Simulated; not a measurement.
# Au2Sc4O8, BLYP: a self-consistent calculation at fixed positions

Program: an electronic-structure code (development build), plane waves with its own PAW datasets. The cell is a known structure type with other elements put in, then strained and with its atoms displaced. It was generated, and needn't be a real material.

## Input

Lengths are in Å, energies in eV and positions fractional. Keys for the starting density, mixing and convergence are left out.

```yaml
crystal:
  lattice:
    - [0.002106, 4.395696, 4.395001]
    - [4.396444, 0.002744, 4.394363]
    - [4.397546, 4.396159, 0.001643]
  atoms:
    - { symbol: Au, position: [0.130245, 0.12778, 0.119289] }
    - { symbol: Au, position: [0.882517, 0.877061, 0.885938] }
    - { symbol: Sc, position: [0.514325, 0.501574, 0.499276] }
    - { symbol: Sc, position: [0.981815, 0.505259, 0.521391] }
    - { symbol: Sc, position: [0.503558, 0.501785, 0.981776] }
    - { symbol: Sc, position: [0.503083, 0.981282, 0.497627] }
    - { symbol: O, position: [0.248711, 0.28729, 0.260059] }
    - { symbol: O, position: [0.29178, 0.751473, 0.743089] }
    - { symbol: O, position: [0.274621, 0.241056, 0.714401] }
    - { symbol: O, position: [0.723814, 0.287016, 0.757507] }
    - { symbol: O, position: [0.713857, 0.286415, 0.249003] }
    - { symbol: O, position: [0.758015, 0.720087, 0.723131] }
    - { symbol: O, position: [0.287769, 0.702388, 0.250235] }
    - { symbol: O, position: [0.739717, 0.730605, 0.281515] }
kpoints:
  mp_grid: { grid: [4, 4, 4], shift: [0.0, 0.0, 0.0] }
magnetization:
  spin_polarized: false
scf:
  occupations: { method: fermi_dirac }
  lower_state_search: "off"
hamiltonian:
  pseudopotentials: { kind: paw }
  xc: blyp
basis:
  ecutwfc: 420
```

## Result

- Free energy: -39485.4327 eV per cell, -2820.3881 eV per atom (its zero depends on the PAW datasets)
- Energy extrapolated to zero smearing: -39485.2920 eV per cell
- Valence electrons: 130
- k-points at the start of the run: 36
- Spin: not polarised

Electrons near each atom are the smooth valence density's integral over a sphere (radii in Å: Au 1.40, Sc 1.40, O 0.95). The spheres may overlap, only waves up to 11 Å⁻¹ are summed, and the values aren't ionic charges.

| Atom | Electrons |
|---|---|
| Au 1 | 17.86 |
| Au 2 | 17.97 |
| Sc 3 | 10.24 |
| Sc 4 | 10.45 |
| Sc 5 | 10.54 |
| Sc 6 | 10.23 |
| O 7 | 5.72 |
| O 8 | 5.82 |
| O 9 | 5.73 |
| O 10 | 5.82 |
| O 11 | 5.72 |
| O 12 | 5.82 |
| O 13 | 5.71 |
| O 14 | 5.82 |

Long-wave Fourier components of the smooth valence density, as its integral over the cell times exp(-iG·r), in electrons:

| h k l | d, Å | Re | Im |
|---|---|---|---|
| 1 1 1 | 5.077 | 2.64 | 3.42 |
| 0 0 1 | 5.075 | 2.59 | 1.50 |
| 1 0 0 | 5.074 | -0.70 | 1.43 |
| 0 1 0 | 5.073 | -1.97 | 1.25 |
| 0 1 1 | 4.396 | 1.50 | -1.43 |
| 1 0 1 | 4.395 | 1.59 | -1.36 |
| 1 1 0 | 4.394 | 0.27 | -4.01 |
| 1 1 2 | 3.109 | -24.8 | 5.62 |
| 1 2 1 | 3.108 | -25.5 | 3.70 |
| 2 1 1 | 3.108 | -24.8 | 0.11 |
| 1 0 -1 | 3.107 | 24.8 | -2.01 |
| 1 -1 0 | 3.107 | 25.5 | -2.81 |
| 0 1 -1 | 3.106 | 24.5 | -2.50 |
| 1 2 2 | 2.651 | -26.9 | -1.38 |

This state isn't known to be the ground state.
